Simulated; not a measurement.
# S8Ho4Cu4, PBE: a self-consistent calculation at fixed positions

Program: an electronic-structure code (development build), plane waves with its own PAW datasets. The cell matches entry 7221517 of the Crystallography Open Database, at 1.010 times its volume per atom.

## Input

Lengths are in Å, energies in eV and positions fractional. Keys for the starting density, mixing and convergence are left out.

```yaml
crystal:
  lattice:
    - [13.411566, 0.0, 0.0]
    - [0.0, 3.978665, 0.0]
    - [0.0, 0.0, 6.287029]
  atoms:
    - { symbol: S, position: [0.4617, 0.25, 0.76] }
    - { symbol: S, position: [0.0383, 0.75, 0.26] }
    - { symbol: S, position: [0.9617, 0.25, 0.74] }
    - { symbol: S, position: [0.5383, 0.75, 0.24] }
    - { symbol: Ho, position: [0.13474, 0.25, 0.49299] }
    - { symbol: Ho, position: [0.36526, 0.75, 0.99299] }
    - { symbol: Ho, position: [0.63474, 0.25, 0.00701] }
    - { symbol: Ho, position: [0.86526, 0.75, 0.50701] }
    - { symbol: Cu, position: [0.4469, 0.25, 0.389] }
    - { symbol: Cu, position: [0.0531, 0.75, 0.889] }
    - { symbol: Cu, position: [0.9469, 0.25, 0.111] }
    - { symbol: Cu, position: [0.5531, 0.75, 0.611] }
    - { symbol: S, position: [0.2931, 0.25, 0.2313] }
    - { symbol: S, position: [0.2069, 0.75, 0.7313] }
    - { symbol: S, position: [0.7931, 0.25, 0.2687] }
    - { symbol: S, position: [0.7069, 0.75, 0.7687] }
kpoints:
  mp_grid: { grid: [2, 5, 3], shift: [0.5, 0.0, 0.5] }
magnetization:
  spin_polarized: false
scf:
  occupations: { method: fermi_dirac }
  lower_state_search: "off"
hamiltonian:
  pseudopotentials: { kind: paw }
  xc: pbe
basis:
  ecutwfc: 420
```

## Result

- Free energy: -79005.2093 eV per cell, -4937.8256 eV per atom (its zero depends on the PAW datasets)
- Energy extrapolated to zero smearing: -79003.8498 eV per cell
- Valence electrons: 208
- k-points at the start of the run: 6
- Spin: not polarised

Electrons near each atom are the smooth valence density's integral over a sphere (radii in Å: S 1.32, Ho 1.40, Cu 1.40). The spheres may overlap, only waves up to 11 Å⁻¹ are summed, and the values aren't ionic charges.

| Atom | Electrons |
|---|---|
| S 1 | 5.43 |
| S 2 | 5.43 |
| S 3 | 5.43 |
| S 4 | 5.43 |
| Ho 5 | 18.95 |
| Ho 6 | 18.95 |
| Ho 7 | 18.95 |
| Ho 8 | 18.95 |
| Cu 9 | 18.51 |
| Cu 10 | 18.51 |
| Cu 11 | 18.51 |
| Cu 12 | 18.51 |
| S 13 | 5.43 |
| S 14 | 5.43 |
| S 15 | 5.43 |
| S 16 | 5.43 |

Long-wave Fourier components of the smooth valence density, as the integral over the cell of the density times exp(-iG·r), in electrons:

| h k l | d, Å | Re | Im |
|---|---|---|---|
| 2 0 0 | 6.706 | 47.2 | 0.00 |
| 1 0 1 | 5.693 | 0.92 | 0.00 |
| 1 0 -1 | 5.693 | 0.92 | 0.00 |
| 2 0 1 | 4.587 | 24.7 | 0.00 |
| 2 0 -1 | 4.587 | -24.7 | 0.00 |
| 3 0 1 | 3.643 | 76.4 | 0.00 |
| 3 0 -1 | 3.643 | 76.4 | 0.00 |
| 2 1 0 | 3.422 | -7.66 | 0.00 |
| 2 -1 0 | 3.422 | 7.66 | 0.00 |
| 0 1 1 | 3.362 | -41.6 | 0.00 |
| 0 1 -1 | 3.362 | 41.6 | 0.00 |
| 4 0 0 | 3.353 | -29.1 | 0.00 |
| 1 1 1 | 3.261 | 56.2 | 0.00 |
| 1 1 -1 | 3.261 | 56.2 | 0.00 |

This state isn't known to be the ground state. Spin polarisation was switched off, and a magnetic state may lie much lower.
